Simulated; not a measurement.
# Yb4Pr4Sn4, r2SCAN: a self-consistent calculation at fixed positions

Program: an electronic-structure code (development build), plane waves with its own PAW datasets. The cell is a known structure type with other elements put in, at an estimated volume. It was generated, and needn't be a real material.

## Input

Lengths are in Å, energies in eV and positions fractional. Keys for the starting density, mixing and convergence are left out.

```yaml
crystal:
  lattice:
    - [7.72678, 0.0, 0.0]
    - [0.0, 4.891153, 0.0]
    - [0.0, 0.0, 8.451478]
  atoms:
    - { symbol: Yb, position: [0.0, 0.25, 0.7] }
    - { symbol: Yb, position: [0.5, 0.75, 0.2] }
    - { symbol: Yb, position: [0.5, 0.25, 0.8] }
    - { symbol: Yb, position: [0.0, 0.75, 0.3] }
    - { symbol: Pr, position: [0.199, 0.25, 0.09] }
    - { symbol: Pr, position: [0.301, 0.75, 0.59] }
    - { symbol: Pr, position: [0.699, 0.25, 0.41] }
    - { symbol: Pr, position: [0.801, 0.75, 0.91] }
    - { symbol: Sn, position: [0.301, 0.25, 0.41] }
    - { symbol: Sn, position: [0.199, 0.75, 0.91] }
    - { symbol: Sn, position: [0.801, 0.25, 0.09] }
    - { symbol: Sn, position: [0.699, 0.75, 0.59] }
kpoints:
  mp_grid: { grid: [3, 4, 2], shift: [0.0, 0.5, 0.0] }
magnetization:
  spin_polarized: false
scf:
  occupations: { method: fermi_dirac, width: 0.0185 }
  lower_state_search: standard
hamiltonian:
  pseudopotentials: { kind: paw }
  xc: r2scan
basis:
  ecutwfc: 500
```

## Result

- Free energy: -107170.4721 eV per cell, -8930.8727 eV per atom (its zero depends on the PAW datasets)
- Energy extrapolated to zero smearing: -107170.4363 eV per cell
- Valence electrons: 204
- k-points at the start of the run: 8
- Spin: not polarised

Electrons near each atom are the smooth valence density's integral over a sphere (radii in Å: Yb 1.40, Pr 1.40, Sn 1.40). The spheres may overlap, only waves up to 11 Å⁻¹ are summed, and the values aren't ionic charges.

| Atom | Electrons |
|---|---|
| Yb 1 | 22.05 |
| Yb 2 | 22.05 |
| Yb 3 | 22.05 |
| Yb 4 | 22.05 |
| Pr 5 | 10.66 |
| Pr 6 | 10.66 |
| Pr 7 | 10.66 |
| Pr 8 | 10.66 |
| Sn 9 | 12.59 |
| Sn 10 | 12.59 |
| Sn 11 | 12.59 |
| Sn 12 | 12.59 |

Long-wave Fourier components of the smooth valence density, as its integral over the cell times exp(-iG·r), in electrons:

| h k l | d, Å | Re | Im |
|---|---|---|---|
| 1 0 1 | 5.703 | -2.77 | 0.00 |
| 1 0 -1 | 5.703 | -2.77 | 0.00 |
| 0 1 1 | 4.233 | 33.6 | 0.00 |
| 0 1 -1 | 4.233 | -33.6 | 0.00 |
| 0 0 2 | 4.226 | -30.8 | 0.00 |
| 2 0 0 | 3.863 | 18.5 | 0.00 |
| 1 1 1 | 3.713 | 7.90 | 0.00 |
| 1 1 -1 | 3.713 | 7.90 | 0.00 |
| 1 -1 1 | 3.713 | -7.90 | 0.00 |
| 1 -1 -1 | 3.713 | -7.90 | 0.00 |
| 1 0 2 | 3.708 | 8.45 | 0.00 |
| 1 0 -2 | 3.708 | -8.45 | 0.00 |
| 2 0 1 | 3.514 | 3.13 | 0.00 |
| 2 0 -1 | 3.514 | -3.13 | 0.00 |

This state isn't known to be the ground state.
